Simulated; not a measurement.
# CdAl2, PBE with spin-orbit coupling: a self-consistent calculation at fixed positions

Program: an electronic-structure code (development build), plane waves with its own PAW datasets. The cell is a known structure type with other elements put in, at an estimated volume. It was generated, and needn't be a real material.

## Input

Lengths are in Å, energies in eV and positions fractional. Keys for the starting density, mixing and convergence are left out.

```yaml
crystal:
  lattice:
    - [0.0, 3.446388, 0.0]
    - [3.446388, 0.0, 0.0]
    - [1.723194, 1.723194, -6.131215]
  atoms:
    - { symbol: Cd, position: [0.0, 0.0, 0.0] }
    - { symbol: Al, position: [0.37, 0.37, 0.26] }
    - { symbol: Al, position: [0.63, 0.63, 0.74] }
kpoints:
  mp_grid: { grid: [5, 5, 3], shift: [0.5, 0.5, 0.0] }
magnetization:
  noncollinear: true
  spin_orbit: true
scf:
  occupations: { method: fermi_dirac }
hamiltonian:
  pseudopotentials: { kind: paw_fr }
  xc: pbe
basis:
  ecutwfc: 420
```

## Result

- Free energy: -9330.7923 eV per cell, -3110.2641 eV per atom (its zero depends on the PAW datasets)
- Energy extrapolated to zero smearing: -9330.7740 eV per cell
- Valence electrons: 26
- k-points at the start of the run: 24
- Spin: spinor wavefunctions, with every site's spin moment under 0.01 μB

Electrons near each atom are the smooth valence density's integral over a sphere (radii in Å: Cd 1.40, Al 1.40). The spheres may overlap, only waves up to 11 Å⁻¹ are summed, and the values aren't ionic charges.

| Atom | Electrons |
|---|---|
| Cd 1 | 18.84 |
| Al 2 | 1.72 |
| Al 3 | 1.72 |

Long-wave Fourier components of the smooth valence density, as its integral over the cell times exp(-iG·r), in electrons:

| h k l | d, Å | Re | Im |
|---|---|---|---|
| 0 0 1 | 6.131 | 17.7 | 0.00 |
| 0 1 0 | 3.318 | 13.4 | 0.00 |
| 0 1 1 | 3.318 | 13.4 | 0.00 |
| 1 0 0 | 3.318 | 13.4 | 0.00 |
| 1 0 1 | 3.318 | 13.4 | 0.00 |
| 0 0 2 | 3.066 | 12.7 | 0.00 |
| 0 1 2 | 2.635 | 12.4 | 0.00 |
| 0 1 -1 | 2.635 | 12.4 | 0.00 |
| 1 0 2 | 2.635 | 12.4 | 0.00 |
| 1 0 -1 | 2.635 | 12.4 | 0.00 |
| 1 1 1 | 2.437 | 11.5 | 0.00 |
| 1 -1 0 | 2.437 | 11.5 | 0.00 |
| 1 1 0 | 2.265 | 10.6 | 0.00 |
| 1 1 2 | 2.265 | 10.6 | 0.00 |

This state isn't known to be the ground state.
